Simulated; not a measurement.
# Zr4O4S4, PBE: a self-consistent calculation at fixed positions

Program: an electronic-structure code (development build), plane waves with its own PAW datasets. The cell is a slab in vacuum. It was generated, and needn't be a real material.

## Input

Lengths are in Å, energies in eV and positions fractional. Keys for the starting density, mixing and convergence are left out.

```yaml
crystal:
  lattice:
    - [5.562583, 0.0, 0.0]
    - [0.029511, -7.910518, 0.0]
    - [0.0, 0.0, 22.08851899]
  atoms:
    - { symbol: Zr, position: [0.295059, 0.849926, 0.55338059] }
    - { symbol: Zr, position: [0.751698, 0.080573, 0.45549299] }
    - { symbol: Zr, position: [0.178669, 0.420283, 0.54865369] }
    - { symbol: Zr, position: [0.774899, 0.633678, 0.4296694] }
    - { symbol: O, position: [0.94148, 0.891575, 0.42867833] }
    - { symbol: O, position: [0.049922, 0.46768, 0.45573597] }
    - { symbol: O, position: [0.569138, 0.053682, 0.54002922] }
    - { symbol: O, position: [0.441069, 0.637222, 0.57132167] }
    - { symbol: S, position: [0.55312, 0.376062, 0.48506162] }
    - { symbol: S, position: [0.448956, 0.824826, 0.45323493] }
    - { symbol: S, position: [0.92537, 0.688681, 0.54948532] }
    - { symbol: S, position: [0.074953, 0.124754, 0.52367629] }
kpoints:
  mp_grid: { grid: [3, 3, 1], shift: [0.5, 0.5, 0.0] }
magnetization:
  spin_polarized: false
scf:
  occupations: { method: fermi_dirac }
hamiltonian:
  pseudopotentials: { kind: paw }
  xc: pbe
basis:
  ecutwfc: 420
efield:
  axis: 3
  dipole_correction: true
  amplitude: 0.242
```

## Result

- Free energy: -22621.4040 eV per cell, -1885.1170 eV per atom (its zero depends on the PAW datasets)
- Energy extrapolated to zero smearing: -22621.3982 eV per cell
- Valence electrons: 96
- k-points at the start of the run: 5
- Spin: not polarised

Electrons near each atom are the smooth valence density's integral over a sphere (radii in Å: Zr 1.40, O 0.95, S 1.32). The spheres may overlap, only waves up to 11 Å⁻¹ are summed, and the values aren't ionic charges.

| Atom | Electrons |
|---|---|
| Zr 1 | 10.39 |
| Zr 2 | 10.32 |
| Zr 3 | 9.93 |
| Zr 4 | 9.98 |
| O 5 | 5.67 |
| O 6 | 5.57 |
| O 7 | 5.56 |
| O 8 | 5.65 |
| S 9 | 5.36 |
| S 10 | 5.54 |
| S 11 | 5.41 |
| S 12 | 5.55 |

Long-wave Fourier components of the smooth valence density, as the integral over the cell of the density times exp(-iG·r), in electrons:

| h k l | d, Å | Re | Im |
|---|---|---|---|
| 0 0 1 | 22.088 | -89.8 | -0.64 |
| 0 0 2 | 11.044 | 72.8 | 0.79 |
| 0 1 0 | 7.910 | 0.18 | 13.5 |
| 0 1 1 | 7.447 | 0.03 | -12.9 |
| 0 1 -1 | 7.447 | -0.98 | -10.1 |
| 0 0 3 | 7.363 | -48.8 | -0.23 |
| 0 1 2 | 6.431 | 0.51 | 8.32 |
| 0 1 -2 | 6.431 | 1.96 | 3.65 |
| 1 0 0 | 5.562 | 2.56 | 1.82 |
| 0 0 4 | 5.522 | 22.8 | -0.95 |
| 1 0 1 | 5.394 | 9.02 | -5.38 |
| 1 0 -1 | 5.394 | -13.6 | 2.50 |
| 0 1 3 | 5.389 | -1.65 | -1.18 |
| 0 1 -3 | 5.389 | -2.70 | 3.90 |

This state isn't known to be the ground state.
